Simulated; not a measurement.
# Lu5Pd4P4, r2SCAN: a self-consistent calculation at fixed positions

Program: an electronic-structure code (development build), plane waves with its own PAW datasets. The cell is a known structure type with other elements put in, then strained and with its atoms displaced. It was generated, and needn't be a real material.

## Input

Lengths are in Å, energies in eV and positions fractional. Keys for the starting density, mixing and convergence are left out.

```yaml
crystal:
  lattice:
    - [-0.049682, 0.0877, 3.8347]
    - [5.531564, -5.565232, 1.722716]
    - [5.702751, 5.686737, -1.863489]
  atoms:
    - { symbol: Lu, position: [0.975071, 0.985076, 0.00238] }
    - { symbol: Lu, position: [0.354673, 0.92929, 0.678876] }
    - { symbol: Lu, position: [0.321075, 0.302381, 0.923151] }
    - { symbol: Lu, position: [0.615978, 0.059622, 0.307743] }
    - { symbol: Lu, position: [0.678634, 0.704275, 0.071305] }
    - { symbol: Pd, position: [0.118999, 0.293761, 0.520513] }
    - { symbol: Pd, position: [0.426742, 0.460083, 0.29487] }
    - { symbol: Pd, position: [0.883932, 0.716033, 0.475256] }
    - { symbol: Pd, position: [0.582386, 0.52107, 0.722393] }
    - { symbol: P, position: [0.278422, 0.801249, 0.304022] }
    - { symbol: P, position: [0.015951, 0.69273, 0.807531] }
    - { symbol: P, position: [0.751066, 0.186886, 0.713078] }
    - { symbol: P, position: [0.910062, 0.299231, 0.17386] }
kpoints:
  mp_grid: { grid: [5, 3, 3], shift: [0.5, 0.5, 0.5] }
magnetization:
  spin_polarized: false
scf:
  occupations: { method: gaussian, width: 0.164 }
  lower_state_search: "off"
hamiltonian:
  pseudopotentials: { kind: paw }
  xc: r2scan
basis:
  ecutwfc: 500
```

## Result

- Free energy: -104711.2915 eV per cell, -8054.7147 eV per atom (its zero depends on the PAW datasets)
- Energy extrapolated to zero smearing: -104711.2510 eV per cell
- Valence electrons: 217
- k-points at the start of the run: 23
- Spin: not polarised

Electrons near each atom are the smooth valence density's integral over a sphere (radii in Å: Lu 1.40, Pd 1.40, P 1.39). The spheres may overlap, only waves up to 11 Å⁻¹ are summed, and the values aren't ionic charges.

| Atom | Electrons |
|---|---|
| Lu 1 | 23.14 |
| Lu 2 | 22.90 |
| Lu 3 | 22.97 |
| Lu 4 | 22.93 |
| Lu 5 | 22.97 |
| Pd 6 | 17.25 |
| Pd 7 | 17.32 |
| Pd 8 | 17.36 |
| Pd 9 | 17.40 |
| P 10 | 4.84 |
| P 11 | 4.81 |
| P 12 | 4.76 |
| P 13 | 4.74 |

Long-wave Fourier components of the smooth valence density, as its integral over the cell times exp(-iG·r), in electrons:

| h k l | d, Å | Re | Im |
|---|---|---|---|
| 0 0 1 | 8.066 | 6.99 | -0.09 |
| 0 1 0 | 7.888 | 11.1 | 2.29 |
| 0 1 -1 | 5.665 | 5.50 | 4.02 |
| 0 1 1 | 5.615 | 8.67 | -1.66 |
| 0 0 2 | 4.033 | 9.49 | 1.47 |
| 0 2 0 | 3.944 | 6.53 | 11.0 |
| 1 0 0 | 3.680 | -23.2 | 2.28 |
| 1 0 -1 | 3.655 | -25.9 | 3.80 |
| 0 1 -2 | 3.604 | -24.1 | 9.26 |
| 1 1 0 | 3.597 | -18.7 | 4.88 |
| 1 1 -1 | 3.580 | -18.2 | 1.15 |
| 0 1 2 | 3.578 | 33.7 | -1.34 |
| 0 2 -1 | 3.555 | 19.3 | 0.62 |
| 0 2 1 | 3.531 | -22.9 | -0.35 |

This state isn't known to be the ground state.
